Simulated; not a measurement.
# Ni2Fe2O4, r2SCAN: a self-consistent calculation at fixed positions

Program: an electronic-structure code (development build), plane waves with its own PAW datasets. The cell is a known structure type with other elements put in, at an estimated volume. It was generated, and needn't be a real material.

## Input

Lengths are in Å, energies in eV and positions fractional. Keys for the starting density, mixing and convergence are left out.

```yaml
crystal:
  lattice:
    - [1.35958319, 2.35486604, 0.0]
    - [-1.35958319, 2.35486604, 0.0]
    - [0.0, 0.0, 10.74441448]
  atoms:
    - { symbol: Ni, position: [0.33333, 0.33334, 0.25] }
    - { symbol: Ni, position: [0.66666, 0.66667, 0.75] }
    - { symbol: Fe, position: [0.0, 0.0, 0.0] }
    - { symbol: Fe, position: [0.0, 0.0, 0.5] }
    - { symbol: O, position: [0.33333, 0.33334, 0.0859] }
    - { symbol: O, position: [0.66666, 0.66667, 0.5859] }
    - { symbol: O, position: [0.33333, 0.33334, 0.4141] }
    - { symbol: O, position: [0.66667, 0.66667, 0.9141] }
kpoints:
  mp_grid: { grid: [8, 8, 2], shift: [0.0, 0.0, 0.5] }
magnetization:
  spin_polarized: true
scf:
  occupations: { method: fermi_dirac }
hamiltonian:
  pseudopotentials: { kind: paw }
  xc: r2scan
basis:
  ecutwfc: 500
```

## Result

- Free energy: -22933.8155 eV per cell, -2866.7269 eV per atom (its zero depends on the PAW datasets)
- Energy extrapolated to zero smearing: -22933.7597 eV per cell
- Valence electrons: 92
- k-points at the start of the run: 64 (the crystal's symmetry wasn't imposed)
- Spin: collinear
- Total spin moment of the cell: about -2.1 μB

Electrons near each atom are the smooth valence density's integral over a sphere (radii in Å: Ni 1.38, Fe 1.40, O 0.95). The spheres may overlap, only waves up to 11 Å⁻¹ are summed, and the values aren't ionic charges. The spin moments are the program's own, from other spheres that don't overlap.

| Atom | Electrons | Spin moment, μB |
|---|---|---|
| Ni 1 | 18.49 | 0.12 |
| Ni 2 | 18.49 | 0.12 |
| Fe 3 | 18.26 | -0.96 |
| Fe 4 | 18.26 | -0.96 |
| O 5 | 6.00 | -0.01 |
| O 6 | 6.00 | -0.01 |
| O 7 | 6.00 | -0.01 |
| O 8 | 6.00 | -0.01 |

Long-wave Fourier components of the smooth valence density, as its integral over the cell times exp(-iG·r), in electrons:

| h k l | d, Å | Re | Im |
|---|---|---|---|
| 0 0 2 | 5.372 | 5.91 | 0.00 |
| 0 0 4 | 2.686 | 38.0 | 0.00 |
| 0 1 0 | 2.355 | 0.18 | 0.00 |
| 1 0 0 | 2.355 | 0.18 | 0.00 |
| 1 1 0 | 2.355 | 0.18 | 0.00 |
| 0 1 1 | 2.300 | -26.5 | 0.00 |
| 0 1 -1 | 2.300 | 26.5 | 0.00 |
| 1 0 1 | 2.300 | -26.5 | 0.00 |
| 1 0 -1 | 2.300 | 26.5 | 0.00 |
| 1 1 1 | 2.300 | 26.5 | 0.00 |
| 1 1 -1 | 2.300 | -26.5 | 0.00 |
| 0 1 2 | 2.157 | 26.0 | 0.00 |
| 0 1 -2 | 2.157 | 26.0 | 0.00 |
| 1 0 2 | 2.157 | 26.0 | 0.00 |

This state isn't known to be the ground state.
